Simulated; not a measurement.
# Sc8Cu8, PBE: a self-consistent calculation at fixed positions

Program: an electronic-structure code (development build), plane waves with its own PAW datasets. The cell is a known structure type with other elements put in, then strained and with its atoms displaced. It was generated, and needn't be a real material.

## Input

Lengths are in Å, energies in eV and positions fractional. Keys for the starting density, mixing and convergence are left out.

```yaml
crystal:
  lattice:
    - [6.160567, -0.029789, -0.013217]
    - [-0.029789, 6.176629, -0.099193]
    - [-0.013217, -0.099193, 6.239897]
  atoms:
    - { symbol: Sc, position: [0.230231, 0.221884, 0.213759] }
    - { symbol: Sc, position: [0.255357, 0.746199, 0.235321] }
    - { symbol: Sc, position: [0.774102, 0.265383, 0.253606] }
    - { symbol: Sc, position: [0.747445, 0.228757, 0.72256] }
    - { symbol: Sc, position: [0.730097, 0.746047, 0.262179] }
    - { symbol: Sc, position: [0.736566, 0.760181, 0.75901] }
    - { symbol: Sc, position: [0.243921, 0.256132, 0.754684] }
    - { symbol: Sc, position: [0.250118, 0.743304, 0.754081] }
    - { symbol: Cu, position: [0.992312, 0.984484, 0.987533], spin: 1.0 }
    - { symbol: Cu, position: [0.99392, 0.48838, 0.990498], spin: 1.0 }
    - { symbol: Cu, position: [0.48918, 0.99816, 0.005204], spin: 1.0 }
    - { symbol: Cu, position: [0.491485, 0.99936, 0.494351], spin: 1.0 }
    - { symbol: Cu, position: [0.529465, 0.499495, 0.990878], spin: 1.0 }
    - { symbol: Cu, position: [0.476079, 0.490342, 0.516414], spin: 1.0 }
    - { symbol: Cu, position: [0.030468, 0.998957, 0.509449], spin: 1.0 }
    - { symbol: Cu, position: [0.996447, 0.494699, 0.489681], spin: 1.0 }
kpoints:
  mp_grid: { grid: [3, 3, 3], shift: [0.5, 0.5, 0.0] }
magnetization:
  spin_polarized: true
scf:
  occupations: { method: fermi_dirac }
hamiltonian:
  pseudopotentials: { kind: paw }
  xc: pbe
basis:
  ecutwfc: 420
```

## Result

- Free energy: -70089.4479 eV per cell, -4380.5905 eV per atom (its zero depends on the PAW datasets)
- Energy extrapolated to zero smearing: -70089.3116 eV per cell
- Valence electrons: 240
- k-points at the start of the run: 14
- Spin: collinear, with every site's spin moment under 0.01 μB

Electrons near each atom are the smooth valence density's integral over a sphere (radii in Å: Sc 1.40, Cu 1.40). The spheres may overlap, only waves up to 11 Å⁻¹ are summed, and the values aren't ionic charges.

| Atom | Electrons |
|---|---|
| Sc 1 | 9.85 |
| Sc 2 | 9.79 |
| Sc 3 | 9.79 |
| Sc 4 | 9.82 |
| Sc 5 | 9.76 |
| Sc 6 | 9.82 |
| Sc 7 | 9.87 |
| Sc 8 | 9.85 |
| Cu 9 | 18.91 |
| Cu 10 | 18.84 |
| Cu 11 | 18.89 |
| Cu 12 | 18.83 |
| Cu 13 | 18.81 |
| Cu 14 | 18.77 |
| Cu 15 | 18.82 |
| Cu 16 | 18.83 |

Long-wave Fourier components of the smooth valence density, as its integral over the cell times exp(-iG·r), in electrons:

| h k l | d, Å | Re | Im |
|---|---|---|---|
| 0 0 1 | 6.237 | 1.54 | 4.15 |
| 0 1 0 | 6.174 | 1.39 | -0.66 |
| 1 0 0 | 6.160 | 0.71 | -3.13 |
| 0 1 -1 | 4.460 | -0.17 | 2.96 |
| 1 0 -1 | 4.393 | 0.15 | 5.48 |
| 1 -1 0 | 4.382 | -0.73 | -2.23 |
| 1 0 1 | 4.373 | 0.97 | 3.93 |
| 1 1 0 | 4.340 | -0.78 | -9.60 |
| 0 1 1 | 4.319 | 0.16 | 1.54 |
| 1 -1 1 | 3.619 | 0.95 | 4.13 |
| 1 1 -1 | 3.606 | 4.63 | -7.97 |
| 1 -1 -1 | 3.553 | 3.78 | -7.95 |
| 1 1 1 | 3.520 | -8.24 | 2.48 |
| 0 0 2 | 3.119 | 66.5 | -0.59 |

This state isn't known to be the ground state.
